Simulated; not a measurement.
# Pt2Al4, r2SCAN: a self-consistent calculation at fixed positions

Program: an electronic-structure code (development build), plane waves with its own PAW datasets. The cell is strained, with displaced atoms. It was generated, and needn't be a real material.

## Input

Lengths are in Å, energies in eV and positions fractional. Keys for the starting density, mixing and convergence are left out.

```yaml
crystal:
  lattice:
    - [-2.797447, 5.677473, 2.545437]
    - [3.039744, -0.131729, 3.051192]
    - [2.899438, 2.885443, 0.008578]
  atoms:
    - { symbol: Pt, position: [0.019265, 0.992235, 0.038687] }
    - { symbol: Pt, position: [0.493992, 0.500716, 0.019927] }
    - { symbol: Al, position: [0.135607, 0.394147, 0.243423] }
    - { symbol: Al, position: [0.641871, 0.8958, 0.238457] }
    - { symbol: Al, position: [0.385412, 0.139122, 0.725043] }
    - { symbol: Al, position: [0.865889, 0.598381, 0.788189] }
kpoints:
  mp_grid: { grid: [3, 5, 5], shift: [0.5, 0.5, 0.5] }
magnetization:
  spin_polarized: false
scf:
  occupations: { method: fermi_dirac, width: 0.0174 }
  lower_state_search: "off"
hamiltonian:
  pseudopotentials: { kind: paw }
  xc: r2scan
basis:
  ecutwfc: 500
```

## Result

- Free energy: -27239.9824 eV per cell, -4539.9971 eV per atom (its zero depends on the PAW datasets)
- Energy extrapolated to zero smearing: -27239.9810 eV per cell
- Valence electrons: 48
- k-points at the start of the run: 38
- Spin: not polarised

Electrons near each atom are the smooth valence density's integral over a sphere (radii in Å: Pt 1.40, Al 1.40). The spheres may overlap, only waves up to 11 Å⁻¹ are summed, and the values aren't ionic charges.

| Atom | Electrons |
|---|---|
| Pt 1 | 17.48 |
| Pt 2 | 17.55 |
| Al 3 | 2.58 |
| Al 4 | 2.39 |
| Al 5 | 2.58 |
| Al 6 | 2.40 |

Long-wave Fourier components of the smooth valence density, as its integral over the cell times exp(-iG·r), in electrons:

| h k l | d, Å | Re | Im |
|---|---|---|---|
| 1 0 0 | 6.338 | -0.22 | -2.33 |
| 0 1 0 | 3.678 | -0.18 | 0.49 |
| 1 -1 0 | 3.557 | 24.7 | -1.60 |
| 0 1 1 | 3.556 | -0.21 | -0.70 |
| 1 0 1 | 3.537 | -0.58 | -3.19 |
| 1 1 1 | 3.350 | 23.5 | -4.87 |
| 0 0 1 | 3.338 | 23.6 | -4.45 |
| 2 0 0 | 3.169 | 22.2 | -1.85 |
| 1 1 0 | 2.904 | 19.5 | -0.24 |
| 1 -1 -1 | 2.900 | 19.2 | 2.58 |
| 2 0 1 | 2.887 | 18.2 | -5.33 |
| 2 -1 0 | 2.733 | -0.42 | -3.60 |
| 2 1 1 | 2.592 | -0.87 | -3.37 |
| 1 0 -1 | 2.588 | 0.14 | -0.29 |

This state isn't known to be the ground state.
